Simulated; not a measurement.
# Pr2Pt10, PBE: a self-consistent calculation at fixed positions

Program: an electronic-structure code (development build), plane waves with its own PAW datasets. The cell matches entry 1537893 of the Crystallography Open Database, at 1.014 times its volume per atom.

## Input

Lengths are in Å, energies in eV and positions fractional. Keys for the starting density, mixing and convergence are left out.

```yaml
crystal:
  lattice:
    - [5.372512, 0.0, 0.0]
    - [-5.372512, 9.30545599, 0.0]
    - [0.0, 0.0, 4.40509819]
  atoms:
    - { symbol: Pr, position: [0.0, 0.0, 0.0], spin: 2.0 }
    - { symbol: Pr, position: [0.0, 0.5, 0.0], spin: -2.0 }
    - { symbol: Pt, position: [0.5, 0.0, 0.5] }
    - { symbol: Pt, position: [0.5, 0.5, 0.5] }
    - { symbol: Pt, position: [0.5, 0.25, 0.5] }
    - { symbol: Pt, position: [0.5, 0.75, 0.5] }
    - { symbol: Pt, position: [0.0, 0.25, 0.5] }
    - { symbol: Pt, position: [0.0, 0.75, 0.5] }
    - { symbol: Pt, position: [0.3333, 0.33335, 0.0] }
    - { symbol: Pt, position: [0.3333, 0.83335, 0.0] }
    - { symbol: Pt, position: [0.6666, 0.16665, 0.0] }
    - { symbol: Pt, position: [0.6666, 0.66665, 0.0] }
kpoints:
  mp_grid: { grid: [4, 2, 4], shift: [0.0, 0.5, 0.0] }
magnetization:
  spin_polarized: true
scf:
  occupations: { method: methfessel_paxton, width: 0.0253 }
hamiltonian:
  pseudopotentials: { kind: paw }
  xc: pbe
basis:
  ecutwfc: 420
```

## Result

- Free energy: -139107.4658 eV per cell, -11592.2888 eV per atom (its zero depends on the PAW datasets)
- Energy extrapolated to zero smearing: -139107.4659 eV per cell
- Valence electrons: 206
- k-points at the start of the run: 16 (the crystal's symmetry wasn't imposed)
- Spin: collinear

Electrons near each atom are the smooth valence density's integral over a sphere (radii in Å: Pr 1.40, Pt 1.40). The spheres may overlap, only waves up to 11 Å⁻¹ are summed, and the values aren't ionic charges. The spin moments are the program's own, from other spheres that don't overlap.

| Atom | Electrons | Spin moment, μB |
|---|---|---|
| Pr 1 | 10.37 | 1.99 |
| Pr 2 | 10.37 | -1.99 |
| Pt 3 | 17.14 | 0.01 |
| Pt 4 | 17.14 | -0.01 |
| Pt 5 | 17.14 | 0.00 |
| Pt 6 | 17.14 | 0.00 |
| Pt 7 | 17.14 | 0.00 |
| Pt 8 | 17.14 | 0.00 |
| Pt 9 | 17.13 | 0.01 |
| Pt 10 | 17.13 | -0.01 |
| Pt 11 | 17.13 | -0.01 |
| Pt 12 | 17.13 | 0.01 |

Long-wave Fourier components of the smooth valence density, as its integral over the cell times exp(-iG·r), in electrons:

| h k l | d, Å | Re | Im |
|---|---|---|---|
| 1 0 0 | 4.653 | -40.2 | -0.01 |
| 1 -2 0 | 4.653 | -40.2 | -0.01 |
| 0 2 0 | 4.653 | -40.2 | 0.00 |
| 0 0 1 | 4.405 | -11.0 | 0.00 |
| 1 0 1 | 3.199 | 12.1 | -0.01 |
| 1 0 -1 | 3.199 | 12.1 | -0.01 |
| 1 -2 1 | 3.199 | 12.1 | -0.01 |
| 1 -2 -1 | 3.199 | 12.1 | -0.01 |
| 0 2 1 | 3.199 | 12.2 | 0.00 |
| 0 2 -1 | 3.199 | 12.2 | 0.00 |
| 2 -2 0 | 2.686 | 28.4 | 0.02 |
| 1 2 0 | 2.686 | 28.3 | 0.01 |
| 1 -4 0 | 2.686 | 28.3 | 0.01 |
| 2 0 0 | 2.326 | 39.2 | -0.01 |

This state isn't known to be the ground state. An open f shell has many self-consistent states, and a run often ends in a higher one.
